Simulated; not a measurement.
# PdCoO2, a composed functional: a self-consistent calculation at fixed positions

Program: an electronic-structure code (development build), plane waves with its own PAW datasets. The cell is strained, with displaced atoms. It was generated, and needn't be a real material.

## Input

Lengths are in Å, energies in eV and positions fractional. Keys for the starting density, mixing and convergence are left out.

```yaml
crystal:
  lattice:
    - [1.443881, 2.503611, -0.006485]
    - [-1.405007, 2.481167, 0.010563]
    - [-0.048672, -1.65666, 5.999711]
  atoms:
    - { symbol: Pd, position: [0.048177, 0.977798, 0.984098], spin: 1.0 }
    - { symbol: Co, position: [0.519943, 0.471184, 0.513298], spin: 3.0 }
    - { symbol: O, position: [0.1099, 0.133083, 0.340791] }
    - { symbol: O, position: [0.914308, 0.873814, 0.668256] }
kpoints:
  mp_grid: { grid: [4, 5, 2], shift: [0, 0, 0] }
magnetization:
  spin_polarized: true
scf:
  occupations: { method: fermi_dirac }
hamiltonian:
  pseudopotentials: { kind: paw }
  xc:
    exchange: pbe
    correlation: pbe
    exx: { coeff: 0.115, omega: 0.136 }
basis:
  ecutwfc: 420
```

## Result

The hybrid ran on the mesh above. Its free energy and density were then corrected to a 7×7×3 mesh, by adding the change that a PBE run showed between the two meshes.

- Free energy: -13232.0694 eV per cell, -3308.0173 eV per atom (its zero depends on the PAW datasets)
- Valence electrons: 47
- k-points at the start of the run: 22
- Spin: collinear, with every site's spin moment under 0.01 μB

Electrons near each atom are the smooth valence density's integral over a sphere (radii in Å: Pd 1.40, Co 1.39, O 0.95). The spheres may overlap, only waves up to 11 Å⁻¹ are summed, and the values aren't ionic charges.

| Atom | Electrons |
|---|---|
| Pd 1 | 17.43 |
| Co 2 | 17.81 |
| O 3 | 5.67 |
| O 4 | 5.81 |

Long-wave Fourier components of the smooth valence density, as its integral over the cell times exp(-iG·r), in electrons:

| h k l | d, Å | Re | Im |
|---|---|---|---|
| 0 0 1 | 6.001 | -5.30 | 3.01 |
| 0 0 2 | 3.000 | 19.6 | 0.52 |
| 1 1 -1 | 2.468 | 4.06 | -4.46 |
| 1 0 0 | 2.463 | 4.27 | -1.93 |
| 0 1 0 | 2.438 | 3.63 | -0.78 |
| 1 0 -1 | 2.406 | 20.1 | -4.16 |
| 1 1 0 | 2.403 | 21.2 | -1.00 |
| 0 1 -1 | 2.363 | 21.6 | 3.19 |
| 1 1 -2 | 2.179 | 11.5 | -0.43 |
| 1 0 1 | 2.170 | 12.1 | -3.14 |
| 0 1 1 | 2.167 | 11.7 | 3.30 |
| 1 0 -2 | 2.057 | -8.52 | -4.05 |
| 1 1 1 | 2.051 | -7.74 | 0.51 |
| 0 1 -2 | 2.019 | -7.37 | -3.97 |

This state isn't known to be the ground state.
